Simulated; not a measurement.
# YbMn2Ga2, r2SCAN: a self-consistent calculation at fixed positions

Program: an electronic-structure code (development build), plane waves with its own PAW datasets. The cell is a known structure type with other elements put in, at an estimated volume. It was generated, and needn't be a real material.

## Input

Lengths are in Å, energies in eV and positions fractional. Keys for the starting density, mixing and convergence are left out.

```yaml
crystal:
  lattice:
    - [0.0, 4.11600914, 0.0]
    - [4.11600914, 0.0, 0.0]
    - [2.05800507, 2.05800507, -4.9627141]
  atoms:
    - { symbol: Yb, position: [0.0, 0.0, 0.0] }
    - { symbol: Mn, position: [0.75, 0.25, 0.5] }
    - { symbol: Mn, position: [0.25, 0.75, 0.5] }
    - { symbol: Ga, position: [0.375, 0.375, 0.25] }
    - { symbol: Ga, position: [0.625, 0.625, 0.75] }
kpoints:
  mp_grid: { grid: [5, 5, 4], shift: [0.5, 0.5, 0.0] }
magnetization:
  spin_polarized: false
scf:
  occupations: { method: fermi_dirac, width: 0.0615 }
  lower_state_search: standard
hamiltonian:
  pseudopotentials: { kind: paw }
  xc: r2scan
basis:
  ecutwfc: 500
```

## Result

- Free energy: -29193.0857 eV per cell, -5838.6171 eV per atom (its zero depends on the PAW datasets)
- Energy extrapolated to zero smearing: -29193.0197 eV per cell
- Valence electrons: 80
- k-points at the start of the run: 33
- Spin: not polarised

Electrons near each atom are the smooth valence density's integral over a sphere (radii in Å: Yb 1.40, Mn 1.40, Ga 1.40). The spheres may overlap, only waves up to 11 Å⁻¹ are summed, and the values aren't ionic charges.

| Atom | Electrons |
|---|---|
| Yb 1 | 22.02 |
| Mn 2 | 14.62 |
| Mn 3 | 14.62 |
| Ga 4 | 12.55 |
| Ga 5 | 12.55 |

Long-wave Fourier components of the smooth valence density, as its integral over the cell times exp(-iG·r), in electrons:

| h k l | d, Å | Re | Im |
|---|---|---|---|
| 0 0 1 | 4.963 | -5.63 | 0.00 |
| 0 1 0 | 3.802 | 4.05 | 0.00 |
| 0 1 1 | 3.802 | 4.05 | 0.00 |
| 1 0 0 | 3.802 | 4.05 | 0.00 |
| 1 0 1 | 3.802 | 4.05 | 0.00 |
| 1 1 1 | 2.910 | 13.6 | 0.00 |
| 1 -1 0 | 2.910 | 13.6 | 0.00 |
| 0 1 2 | 2.579 | 26.7 | 0.00 |
| 1 0 2 | 2.579 | 26.7 | 0.00 |
| 0 1 -1 | 2.579 | 26.7 | 0.00 |
| 1 0 -1 | 2.579 | 26.7 | 0.00 |
| 1 1 0 | 2.511 | 32.9 | 0.00 |
| 1 1 2 | 2.511 | 32.9 | 0.00 |
| 1 -1 1 | 2.511 | 32.9 | 0.00 |

This state isn't known to be the ground state.
